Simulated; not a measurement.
# Li2Nd2N4, PBE +U: a self-consistent calculation at fixed positions

Program: an electronic-structure code (development build), plane waves with its own PAW datasets. The cell is a known structure type with other elements put in, at an estimated volume. It was generated, and needn't be a real material.

## Input

Lengths are in Å, energies in eV and positions fractional. Keys for the starting density, mixing and convergence are left out.

```yaml
crystal:
  lattice:
    - [0.0, 4.56563974, 0.0]
    - [4.56563974, 0.0, 0.0]
    - [2.28281987, 2.28281987, -5.74180604]
  atoms:
    - { symbol: Li, position: [0.625, 0.375, 0.25] }
    - { symbol: Li, position: [0.375, 0.625, 0.75] }
    - { symbol: Nd, position: [0.875, 0.125, 0.75], spin: 3.0 }
    - { symbol: Nd, position: [0.125, 0.875, 0.25], spin: 3.0 }
    - { symbol: "N", position: [0.33425, 0.08425, 0.8315] }
    - { symbol: "N", position: [0.08425, 0.33425, 0.3315] }
    - { symbol: "N", position: [0.66575, 0.91575, 0.1685] }
    - { symbol: "N", position: [0.91575, 0.66575, 0.6685] }
kpoints:
  mp_grid: { grid: [4, 4, 3], shift: [0.0, 0.0, 0.0] }
magnetization:
  spin_polarized: true
scf:
  occupations: { method: cold, width: 0.2857 }
hamiltonian:
  pseudopotentials: { kind: paw }
  xc: pbe
  hubbard:
    projectors: all-electron-ortho-atomic
    sites: [{ species: Nd, l: f, u_eff: 7.03 }]
basis:
  ecutwfc: 420
```

## Result

- Free energy: -16607.5444 eV per cell, -2075.9431 eV per atom (its zero depends on the PAW datasets)
- Energy extrapolated to zero smearing: -16607.5676 eV per cell
- Valence electrons: 54
- k-points at the start of the run: 26 (the crystal's symmetry wasn't imposed)
- Spin: collinear
- Total spin moment of the cell: about 2.8 μB

Electrons near each atom are the smooth valence density's integral over a sphere (radii in Å: Li 1.40, Nd 1.40, N 1.02). The spheres may overlap, only waves up to 11 Å⁻¹ are summed, and the values aren't ionic charges. The spin moments are the program's own, from other spheres that don't overlap.

| Atom | Electrons | Spin moment, μB |
|---|---|---|
| Li 1 | 2.72 | 0.00 |
| Li 2 | 2.72 | 0.00 |
| Nd 3 | 11.76 | 2.75 |
| Nd 4 | 11.76 | 2.75 |
| N 5 | 4.68 | -0.68 |
| N 6 | 4.67 | -0.68 |
| N 7 | 4.68 | -0.67 |
| N 8 | 4.67 | -0.68 |

Long-wave Fourier components of the smooth valence density, as its integral over the cell times exp(-iG·r), in electrons:

| h k l | d, Å | Re | Im |
|---|---|---|---|
| 0 1 0 | 4.243 | 13.0 | 0.00 |
| 0 1 1 | 4.243 | 13.0 | -0.01 |
| 1 0 0 | 4.243 | 12.9 | 0.00 |
| 1 0 1 | 4.243 | -12.9 | 0.00 |
| 0 1 2 | 2.933 | 0.33 | -0.03 |
| 0 1 -1 | 2.933 | 0.33 | -0.03 |
| 1 0 2 | 2.933 | 0.33 | 0.00 |
| 1 0 -1 | 2.933 | -0.33 | 0.00 |
| 0 0 2 | 2.871 | -23.0 | 0.00 |
| 1 1 0 | 2.814 | 4.27 | 0.00 |
| 1 1 2 | 2.814 | -4.27 | 0.00 |
| 1 -1 1 | 2.814 | -4.26 | 0.00 |
| 1 -1 -1 | 2.814 | 4.26 | 0.00 |
| 0 2 1 | 2.283 | 21.7 | -0.02 |

This state isn't known to be the ground state. An open f shell has many self-consistent states, and a run often ends in a higher one.
